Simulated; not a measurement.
# Ce3Tl, LDA: a self-consistent calculation at fixed positions

Program: an electronic-structure code (development build), plane waves with its own PAW datasets. The cell is a known structure type with other elements put in, at an estimated volume. It was generated, and needn't be a real material.

## Input

Lengths are in Å, energies in eV and positions fractional. Keys for the starting density, mixing and convergence are left out.

```yaml
crystal:
  lattice:
    - [5.04408919, 0.0, 0.0]
    - [0.0, 5.04408919, 0.0]
    - [0.0, 0.0, 5.04408919]
  atoms:
    - { symbol: Ce, position: [0.0, 0.5, 0.5] }
    - { symbol: Ce, position: [0.5, 0.0, 0.5] }
    - { symbol: Ce, position: [0.5, 0.5, 0.0] }
    - { symbol: Tl, position: [0.0, 0.0, 0.0] }
kpoints:
  mp_grid: { grid: [4, 4, 4], shift: [0.5, 0.5, 0.5] }
magnetization:
  spin_polarized: false
scf:
  occupations: { method: fermi_dirac }
  lower_state_search: "off"
hamiltonian:
  pseudopotentials: { kind: paw }
  xc: lda
basis:
  ecutwfc: 420
```

## Result

- Free energy: -30339.2365 eV per cell, -7584.8091 eV per atom (its zero depends on the PAW datasets)
- Energy extrapolated to zero smearing: -30338.8718 eV per cell
- Valence electrons: 49
- k-points at the start of the run: 4
- Spin: not polarised

Electrons near each atom are the smooth valence density's integral over a sphere (radii in Å: Ce 1.40, Tl 1.40). The spheres may overlap, only waves up to 11 Å⁻¹ are summed, and the values aren't ionic charges.

| Atom | Electrons |
|---|---|
| Ce 1 | 9.37 |
| Ce 2 | 9.37 |
| Ce 3 | 9.37 |
| Tl 4 | 11.37 |

Long-wave Fourier components of the smooth valence density, as its integral over the cell times exp(-iG·r), in electrons:

| h k l | d, Å | Re | Im |
|---|---|---|---|
| 0 0 1 | 5.044 | 1.96 | 0.00 |
| 0 1 0 | 5.044 | 1.96 | 0.00 |
| 1 0 0 | 5.044 | 1.96 | 0.00 |
| 0 1 1 | 3.567 | 2.37 | 0.00 |
| 0 1 -1 | 3.567 | 2.37 | 0.00 |
| 1 0 1 | 3.567 | 2.37 | 0.00 |
| 1 0 -1 | 3.567 | 2.37 | 0.00 |
| 1 1 0 | 3.567 | 2.37 | 0.00 |
| 1 -1 0 | 3.567 | 2.37 | 0.00 |
| 1 1 1 | 2.912 | 19.6 | 0.00 |
| 1 1 -1 | 2.912 | 19.6 | 0.00 |
| 1 -1 1 | 2.912 | 19.6 | 0.00 |
| 1 -1 -1 | 2.912 | 19.6 | 0.00 |
| 0 0 2 | 2.522 | 15.2 | 0.00 |

This state isn't known to be the ground state.
